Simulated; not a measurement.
# Sb, PBE: a self-consistent calculation at fixed positions

Program: an electronic-structure code (development build), plane waves with its own PAW datasets. The system is an isolated atom, molecule or cluster in a periodic box.

## Input

Lengths are in Å, energies in eV and positions fractional. Keys for the starting density, mixing and convergence are left out.

```yaml
crystal:
  lattice:
    - [10.030868, 0.0, 0.0]
    - [0.0, 9.835236, 0.0]
    - [0.0, 0.0, 10.024028]
  atoms:
    - { symbol: Sb, position: [0.5, 0.5, 0.5], spin: 3.0 }
kpoints:
  mp_grid: { grid: [1, 1, 1], shift: [0.0, 0.0, 0.0] }
magnetization:
  spin_polarized: true
scf:
  occupations: { method: fermi_dirac }
hamiltonian:
  pseudopotentials: { kind: paw }
  xc: pbe
basis:
  ecutwfc: 420
```

## Result

- Free energy: -6481.7938 eV per cell, -6481.7938 eV per atom (its zero depends on the PAW datasets)
- Energy extrapolated to zero smearing: -6481.7936 eV per cell
- Valence electrons: 15
- k-points at the start of the run: 1
- Spin: collinear
- Total spin moment of the cell: about 3.0 μB

Electrons near each atom are the smooth valence density's integral over a sphere (radii in Å: Sb 1.40). The spheres may overlap, only waves up to 11 Å⁻¹ are summed, and the values aren't ionic charges. The spin moments are the program's own, from other spheres that don't overlap.

| Atom | Electrons | Spin moment, μB |
|---|---|---|
| Sb 1 | 12.82 | 3.00 |

Long-wave Fourier components of the smooth valence density, as its integral over the cell times exp(-iG·r), in electrons:

| h k l | d, Å | Re | Im |
|---|---|---|---|
| 1 0 0 | 10.031 | -14.1 | 0.00 |
| 0 0 1 | 10.024 | -14.1 | 0.00 |
| 0 1 0 | 9.835 | -14.1 | 0.00 |
| 1 0 1 | 7.090 | 13.3 | 0.00 |
| 1 0 -1 | 7.090 | 13.3 | 0.00 |
| 1 1 0 | 7.023 | 13.3 | 0.00 |
| 1 -1 0 | 7.023 | 13.3 | 0.00 |
| 0 1 1 | 7.020 | 13.3 | 0.00 |
| 0 1 -1 | 7.020 | 13.3 | 0.00 |
| 1 1 1 | 5.752 | -12.6 | 0.00 |
| 1 1 -1 | 5.752 | -12.6 | 0.00 |
| 1 -1 1 | 5.752 | -12.6 | 0.00 |
| 1 -1 -1 | 5.752 | -12.6 | 0.00 |
| 2 0 0 | 5.015 | 12.0 | 0.00 |

This state isn't known to be the ground state.
